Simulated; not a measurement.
# ClLuO4Bi2, B3LYP5: a self-consistent calculation at fixed positions

Program: an electronic-structure code (development build), plane waves with its own PAW datasets. The cell is strained, with displaced atoms. It was generated, and needn't be a real material.

## Input

Lengths are in Å, energies in eV and positions fractional. Keys for the starting density, mixing and convergence are left out.

```yaml
crystal:
  lattice:
    - [3.895993, 0.030819, 0.121024]
    - [0.030819, 3.884228, -0.119779]
    - [0.280339, -0.277453, 9.159369]
  atoms:
    - { symbol: Cl, position: [0.970995, 0.991727, 0.504263] }
    - { symbol: Lu, position: [0.999753, 0.992181, 0.003551] }
    - { symbol: O, position: [0.494495, 0.977163, 0.83471] }
    - { symbol: O, position: [0.001885, 0.482566, 0.845964] }
    - { symbol: O, position: [0.51463, 0.013968, 0.157443] }
    - { symbol: O, position: [0.985506, 0.493814, 0.152507] }
    - { symbol: Bi, position: [0.497318, 0.499923, 0.721203] }
    - { symbol: Bi, position: [0.512519, 0.50895, 0.279755] }
kpoints:
  mp_grid: { grid: [3, 3, 1], shift: [0, 0, 0] }
magnetization:
  spin_polarized: false
scf:
  occupations: { method: gaussian, width: 0.015 }
hamiltonian:
  pseudopotentials: { kind: paw }
  xc: b3lyp5
basis:
  ecutwfc: 420
```

## Result

The hybrid ran on the mesh above. Its free energy and density were then corrected to a 5×5×2 mesh, by adding the change that a BLYP run showed between the two meshes.

- Free energy: -42905.0015 eV per cell, -5363.1252 eV per atom (its zero depends on the PAW datasets)
- Valence electrons: 86
- k-points at the start of the run: 5
- Spin: not polarised

Electrons near each atom are the smooth valence density's integral over a sphere (radii in Å: Cl 1.28, Lu 1.40, O 0.95, Bi 1.40). The spheres may overlap, only waves up to 11 Å⁻¹ are summed, and the values aren't ionic charges.

| Atom | Electrons |
|---|---|
| Cl 1 | 6.22 |
| Lu 2 | 22.76 |
| O 3 | 5.75 |
| O 4 | 5.72 |
| O 5 | 5.74 |
| O 6 | 5.74 |
| Bi 7 | 12.75 |
| Bi 8 | 12.70 |

Long-wave Fourier components of the smooth valence density, as its integral over the cell times exp(-iG·r), in electrons:

| h k l | d, Å | Re | Im |
|---|---|---|---|
| 0 0 1 | 9.133 | 25.0 | -0.11 |
| 0 0 2 | 4.566 | -2.86 | -1.35 |
| 1 0 0 | 3.890 | 4.71 | 2.19 |
| 0 1 0 | 3.878 | 4.70 | 1.25 |
| 1 0 1 | 3.662 | 20.3 | -0.94 |
| 0 1 -1 | 3.652 | 17.7 | 0.54 |
| 1 0 -1 | 3.501 | 16.5 | 0.00 |
| 0 1 1 | 3.493 | 17.1 | 0.08 |
| 1 0 2 | 3.057 | 37.4 | -0.81 |
| 0 1 -2 | 3.051 | 35.8 | 1.93 |
| 0 0 3 | 3.044 | 3.97 | -1.75 |
| 1 0 -2 | 2.874 | 34.0 | 0.83 |
| 0 1 2 | 2.870 | 32.3 | -0.45 |
| 1 1 0 | 2.772 | 16.6 | -0.24 |

This state isn't known to be the ground state.
